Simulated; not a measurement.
# H2V, a composed functional: a self-consistent calculation at fixed positions

Program: an electronic-structure code (development build), plane waves with its own PAW datasets. The cell is a crystal's, with a point defect. It was generated, and needn't be a real material.

## Input

Lengths are in Å, energies in eV and positions fractional. Keys for the starting density, mixing and convergence are left out.

```yaml
crystal:
  lattice:
    - [0.007255, 2.148758, 2.150909]
    - [2.155534, -0.007806, 2.16597]
    - [2.135417, 2.143703, 0.01231]
  atoms:
    - { symbol: H, position: [0.979716, 0.043863, 0.98883] }
    - { symbol: V, position: [0.233435, 0.180757, 0.330372] }
    - { symbol: H, position: [0.690957, 0.74133, 0.808752] }
kpoints:
  mp_grid: { grid: [7, 7, 7], shift: [0.5, 0.0, 0.5] }
magnetization:
  spin_polarized: false
scf:
  occupations: { method: fermi_dirac }
  lower_state_search: "off"
hamiltonian:
  pseudopotentials: { kind: paw }
  xc: { exchange: rpw86, correlation: lyp }
basis:
  ecutwfc: 420
```

## Result

- Free energy: -2966.5781 eV per cell, -988.8594 eV per atom (its zero depends on the PAW datasets)
- Energy extrapolated to zero smearing: -2966.5470 eV per cell
- Valence electrons: 15
- k-points at the start of the run: 172
- Spin: not polarised

Electrons near each atom are the smooth valence density's integral over a sphere (radii in Å: H 0.66, V 1.40). The spheres may overlap, only waves up to 11 Å⁻¹ are summed, and the values aren't ionic charges.

| Atom | Electrons |
|---|---|
| H 1 | 0.80 |
| V 2 | 12.37 |
| H 3 | 0.66 |

Long-wave Fourier components of the smooth valence density, as its integral over the cell times exp(-iG·r), in electrons:

| h k l | d, Å | Re | Im |
|---|---|---|---|
| 0 1 0 | 2.497 | 3.61 | -6.15 |
| 1 1 1 | 2.485 | 0.37 | 6.55 |
| 1 0 0 | 2.474 | 1.10 | -6.50 |
| 0 0 1 | 2.466 | -2.68 | -5.61 |
| 1 1 0 | 2.152 | -5.23 | -3.47 |
| 1 0 1 | 2.150 | -5.65 | 2.53 |
| 0 1 1 | 2.142 | -6.08 | 0.47 |
| 1 2 1 | 1.528 | 4.06 | 1.67 |
| 0 1 -1 | 1.522 | 2.84 | 3.11 |
| 1 -1 0 | 1.522 | 4.22 | -1.03 |
| 2 1 1 | 1.520 | 4.40 | 0.67 |
| 1 1 2 | 1.513 | 3.97 | -1.80 |
| 1 0 -1 | 1.508 | 3.64 | 2.36 |
| 1 2 0 | 1.303 | -2.03 | 1.31 |

This state isn't known to be the ground state.
